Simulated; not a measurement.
# N2Ti2Br2, PBE +U with spin-orbit coupling: a self-consistent calculation at fixed positions

Program: an electronic-structure code (development build), plane waves with its own PAW datasets. The cell is a known structure type with other elements put in, then strained and with its atoms displaced. It was generated, and needn't be a real material.

## Input

Lengths are in Å, energies in eV and positions fractional. Keys for the starting density, mixing and convergence are left out.

```yaml
crystal:
  lattice:
    - [3.756501, -0.006264, 0.018246]
    - [-0.005587, 3.287143, 0.027329]
    - [0.04146, 0.069626, 8.515262]
  atoms:
    - { symbol: "N", position: [0.994026, 0.991407, 0.964835] }
    - { symbol: "N", position: [0.494711, 0.488761, 0.026662] }
    - { symbol: Ti, position: [0.007051, 0.490583, 0.076743], spin: 1, spin_axis: [0.00487, 0.00818, 0.99995] }
    - { symbol: Ti, position: [0.521203, 0.004914, 0.91955], spin: 1, spin_axis: [0.00487, 0.00818, 0.99995] }
    - { symbol: Br, position: [0.003214, 0.984223, 0.317507] }
    - { symbol: Br, position: [0.517726, 0.504395, 0.681557] }
kpoints:
  mp_grid: { grid: [5, 6, 2], shift: [0.0, 0.0, 0.5] }
magnetization:
  noncollinear: true
  spin_orbit: true
scf:
  occupations: { method: cold, width: 0.0387 }
hamiltonian:
  pseudopotentials: { kind: paw_fr }
  xc: pbe
  hubbard:
    sites: [{ species: Ti, l: d, u_eff: 6.43 }]
    projectors: all-electron-ortho-atomic
basis:
  ecutwfc: 420
```

## Result

- Free energy: -11330.2738 eV per cell, -1888.3790 eV per atom (its zero depends on the PAW datasets)
- Energy extrapolated to zero smearing: -11330.2738 eV per cell
- Valence electrons: 48
- k-points at the start of the run: 60
- Spin: spinor wavefunctions, with every site's spin moment under 0.01 μB

Electrons near each atom are the smooth valence density's integral over a sphere (radii in Å: N 1.02, Ti 1.40, Br 1.40). The spheres may overlap, only waves up to 11 Å⁻¹ are summed, and the values aren't ionic charges.

| Atom | Electrons |
|---|---|
| N 1 | 5.32 |
| N 2 | 5.32 |
| Ti 3 | 12.03 |
| Ti 4 | 12.19 |
| Br 5 | 6.14 |
| Br 6 | 6.16 |

Eigenvalues of the Hubbard occupation matrices (spin and orbital together):

- Ti 3 3d: 0.15 0.15 0.16 0.16 0.17 0.17 0.32 0.32 0.38 0.38
- Ti 4 3d: 0.15 0.15 0.16 0.16 0.18 0.18 0.32 0.32 0.38 0.38

Long-wave Fourier components of the smooth valence density, as the integral over the cell of the density times exp(-iG·r), in electrons:

| h k l | d, Å | Re | Im |
|---|---|---|---|
| 0 0 1 | 8.514 | 23.6 | 0.47 |
| 0 0 2 | 4.257 | 11.7 | 0.62 |
| 1 0 0 | 3.756 | 0.07 | 1.12 |
| 1 0 1 | 3.449 | -1.05 | -11.9 |
| 1 0 -1 | 3.424 | 1.25 | 12.8 |
| 0 1 0 | 3.287 | 0.00 | -0.33 |
| 0 1 1 | 3.083 | -0.05 | 1.92 |
| 0 1 -1 | 3.049 | -0.09 | -3.55 |
| 0 0 3 | 2.838 | 12.0 | 0.55 |
| 1 0 2 | 2.830 | -0.75 | -4.92 |
| 1 0 -2 | 2.803 | 0.99 | 5.29 |
| 0 1 2 | 2.623 | -0.79 | 15.6 |
| 0 1 -2 | 2.581 | 0.03 | -16.4 |
| 1 -1 0 | 2.478 | -2.40 | 0.72 |

This state isn't known to be the ground state.
